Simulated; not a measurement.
# HgS4Cu2Sn, r2SCAN: a self-consistent calculation at fixed positions

Program: an electronic-structure code (development build), plane waves with its own PAW datasets. The cell is a crystal's, with a point defect. It was generated, and needn't be a real material.

## Input

Lengths are in Å, energies in eV and positions fractional. Keys for the starting density, mixing and convergence are left out.

```yaml
crystal:
  lattice:
    - [0.005567, 5.520121, -0.005297]
    - [5.516802, 0.005567, 0.0051]
    - [2.756222, 2.767999, -5.367233]
  atoms:
    - { symbol: Hg, position: [0.039755, 0.949849, 0.052481] }
    - { symbol: S, position: [0.457114, 0.467348, 0.990106] }
    - { symbol: Cu, position: [0.237522, 0.767535, 0.503612] }
    - { symbol: Cu, position: [0.771393, 0.247062, 0.500997] }
    - { symbol: Sn, position: [0.673661, 0.606418, 0.230345] }
    - { symbol: S, position: [0.423267, 0.96063, 0.673226] }
    - { symbol: S, position: [0.153672, 0.081179, 0.273778] }
    - { symbol: S, position: [0.879526, 0.38998, 0.746614] }
kpoints:
  mp_grid: { grid: [4, 4, 4], shift: [0.0, 0.5, 0.0] }
magnetization:
  spin_polarized: false
scf:
  occupations: { method: fermi_dirac }
  lower_state_search: "off"
hamiltonian:
  pseudopotentials: { kind: paw }
  xc: r2scan
basis:
  ecutwfc: 500
```

## Result

- Free energy: -36748.7729 eV per cell, -4593.5966 eV per atom (its zero depends on the PAW datasets)
- Energy extrapolated to zero smearing: -36748.7124 eV per cell
- Valence electrons: 96
- k-points at the start of the run: 32
- Spin: not polarised

Electrons near each atom are the smooth valence density's integral over a sphere (radii in Å: Hg 1.40, S 1.32, Cu 1.40, Sn 1.40). The spheres may overlap, only waves up to 11 Å⁻¹ are summed, and the values aren't ionic charges.

| Atom | Electrons |
|---|---|
| Hg 1 | 19.08 |
| S 2 | 5.22 |
| Cu 3 | 18.98 |
| Cu 4 | 19.01 |
| Sn 5 | 12.53 |
| S 6 | 5.52 |
| S 7 | 5.89 |
| S 8 | 5.27 |

Long-wave Fourier components of the smooth valence density, as its integral over the cell times exp(-iG·r), in electrons:

| h k l | d, Å | Re | Im |
|---|---|---|---|
| 0 0 1 | 5.367 | -15.6 | -11.9 |
| 1 0 1 | 4.913 | 12.2 | -5.31 |
| 0 1 0 | 4.910 | 9.66 | 7.15 |
| 1 0 0 | 4.905 | 12.0 | 1.84 |
| 0 1 1 | 4.903 | 12.9 | 4.73 |
| 1 1 1 | 3.906 | -20.8 | -0.03 |
| 1 -1 0 | 3.898 | -10.6 | -15.0 |
| 1 1 2 | 3.158 | 42.6 | 8.17 |
| 1 1 0 | 3.158 | 41.3 | -15.7 |
| 1 -1 1 | 3.158 | 38.2 | -24.9 |
| 1 -1 -1 | 3.150 | 50.4 | 13.4 |
| 1 0 2 | 3.005 | 11.1 | -13.9 |
| 0 1 -1 | 3.005 | -1.28 | 3.45 |
| 1 0 -1 | 3.000 | 2.73 | 0.22 |

This state isn't known to be the ground state.
